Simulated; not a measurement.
# TlCl, RPBE: a self-consistent calculation at fixed positions

Program: an electronic-structure code (development build), plane waves with its own PAW datasets. The cell matches entry 1011364 of the Crystallography Open Database, at 1.089 times its volume per atom.

## Input

Lengths are in Å, energies in eV and positions fractional. Keys for the starting density, mixing and convergence are left out.

```yaml
crystal:
  lattice:
    - [3.940976, 0.0, 0.0]
    - [0.0, 3.940976, 0.0]
    - [0.0, 0.0, 3.940976]
  atoms:
    - { symbol: Tl, position: [0.0, 0.0, 0.0] }
    - { symbol: Cl, position: [0.5, 0.5, 0.5] }
kpoints:
  mp_grid: { grid: [5, 5, 5], shift: [0.0, 0.0, 0.0] }
magnetization:
  spin_polarized: false
scf:
  occupations: { method: fermi_dirac }
  lower_state_search: "off"
hamiltonian:
  pseudopotentials: { kind: paw }
  xc: rpbe
basis:
  ecutwfc: 420
```

## Result

- Free energy: -12544.4021 eV per cell, -6272.2010 eV per atom (its zero depends on the PAW datasets)
- Energy extrapolated to zero smearing: -12544.4021 eV per cell
- Valence electrons: 20
- k-points at the start of the run: 10
- Spin: not polarised

Electrons near each atom are the smooth valence density's integral over a sphere (radii in Å: Tl 1.40, Cl 1.28). The spheres may overlap, only waves up to 11 Å⁻¹ are summed, and the values aren't ionic charges.

| Atom | Electrons |
|---|---|
| Tl 1 | 11.10 |
| Cl 2 | 6.18 |

Long-wave Fourier components of the smooth valence density, as its integral over the cell times exp(-iG·r), in electrons:

| h k l | d, Å | Re | Im |
|---|---|---|---|
| 0 0 1 | 3.941 | 3.89 | 0.00 |
| 0 1 0 | 3.941 | 3.89 | 0.00 |
| 1 0 0 | 3.941 | 3.89 | 0.00 |
| 0 1 1 | 2.787 | 9.54 | 0.00 |
| 0 1 -1 | 2.787 | 9.54 | 0.00 |
| 1 0 1 | 2.787 | 9.54 | 0.00 |
| 1 0 -1 | 2.787 | 9.54 | 0.00 |
| 1 1 0 | 2.787 | 9.54 | 0.00 |
| 1 -1 0 | 2.787 | 9.54 | 0.00 |
| 1 1 1 | 2.275 | 2.87 | 0.00 |
| 1 1 -1 | 2.275 | 2.87 | 0.00 |
| 1 -1 1 | 2.275 | 2.87 | 0.00 |
| 1 -1 -1 | 2.275 | 2.87 | 0.00 |
| 0 0 2 | 1.970 | 5.02 | 0.00 |

This state isn't known to be the ground state.
